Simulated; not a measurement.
# N2Au2Ca6, PBE: a self-consistent calculation at fixed positions

Program: an electronic-structure code (development build), plane waves with its own PAW datasets. The cell is strained, with displaced atoms. It was generated, and needn't be a real material.

## Input

Lengths are in Å, energies in eV and positions fractional. Keys for the starting density, mixing and convergence are left out.

```yaml
crystal:
  lattice:
    - [4.721955, -0.00821, -4.664827]
    - [0.005103, 4.6684, 0.013313]
    - [4.645119, 0.018416, 4.587992]
  atoms:
    - { symbol: "N", position: [0.003455, 0.499421, 0.505456] }
    - { symbol: "N", position: [0.493075, 0.496943, 0.996818] }
    - { symbol: Au, position: [0.999029, 0.011891, 0.993593] }
    - { symbol: Au, position: [0.503209, 0.995187, 0.502611] }
    - { symbol: Ca, position: [0.251484, 0.503446, 0.755946] }
    - { symbol: Ca, position: [0.748567, 0.497877, 0.260111] }
    - { symbol: Ca, position: [0.994952, 0.990421, 0.501855] }
    - { symbol: Ca, position: [0.494991, 0.001706, 0.989653] }
    - { symbol: Ca, position: [0.245025, 0.507806, 0.252394] }
    - { symbol: Ca, position: [0.753788, 0.498542, 0.762622] }
kpoints:
  mp_grid: { grid: [3, 4, 3], shift: [0.0, 0.0, 0.5] }
magnetization:
  spin_polarized: false
scf:
  occupations: { method: fermi_dirac }
  lower_state_search: "off"
hamiltonian:
  pseudopotentials: { kind: paw }
  xc: pbe
basis:
  ecutwfc: 420
```

## Result

- Free energy: -37974.7725 eV per cell, -3797.4773 eV per atom (its zero depends on the PAW datasets)
- Energy extrapolated to zero smearing: -37974.6816 eV per cell
- Valence electrons: 108
- k-points at the start of the run: 19
- Spin: not polarised

Electrons near each atom are the smooth valence density's integral over a sphere (radii in Å: N 1.02, Au 1.40, Ca 1.40). The spheres may overlap, only waves up to 11 Å⁻¹ are summed, and the values aren't ionic charges.

| Atom | Electrons |
|---|---|
| N 1 | 4.86 |
| N 2 | 4.87 |
| Au 3 | 17.82 |
| Au 4 | 17.82 |
| Ca 5 | 8.70 |
| Ca 6 | 8.62 |
| Ca 7 | 8.66 |
| Ca 8 | 8.66 |
| Ca 9 | 8.67 |
| Ca 10 | 8.68 |

Long-wave Fourier components of the smooth valence density, as the integral over the cell of the density times exp(-iG·r), in electrons:

| h k l | d, Å | Re | Im |
|---|---|---|---|
| 1 0 0 | 6.637 | 0.33 | 0.13 |
| 0 0 1 | 6.528 | 0.30 | 1.89 |
| 1 0 1 | 4.683 | 6.82 | -0.87 |
| 0 1 0 | 4.668 | 6.74 | -0.06 |
| 1 0 -1 | 4.626 | 6.76 | -0.82 |
| 1 -1 0 | 3.823 | -0.90 | 1.58 |
| 1 1 0 | 3.814 | 0.31 | -0.27 |
| 0 1 1 | 3.808 | -0.11 | -0.95 |
| 0 1 -1 | 3.787 | -0.49 | -3.08 |
| 2 0 0 | 3.318 | 21.0 | 0.49 |
| 1 1 1 | 3.310 | 21.1 | -1.43 |
| 1 -1 1 | 3.303 | 20.9 | 0.50 |
| 1 -1 -1 | 3.295 | 21.0 | 0.17 |
| 1 1 -1 | 3.276 | 20.8 | -0.99 |

This state isn't known to be the ground state.
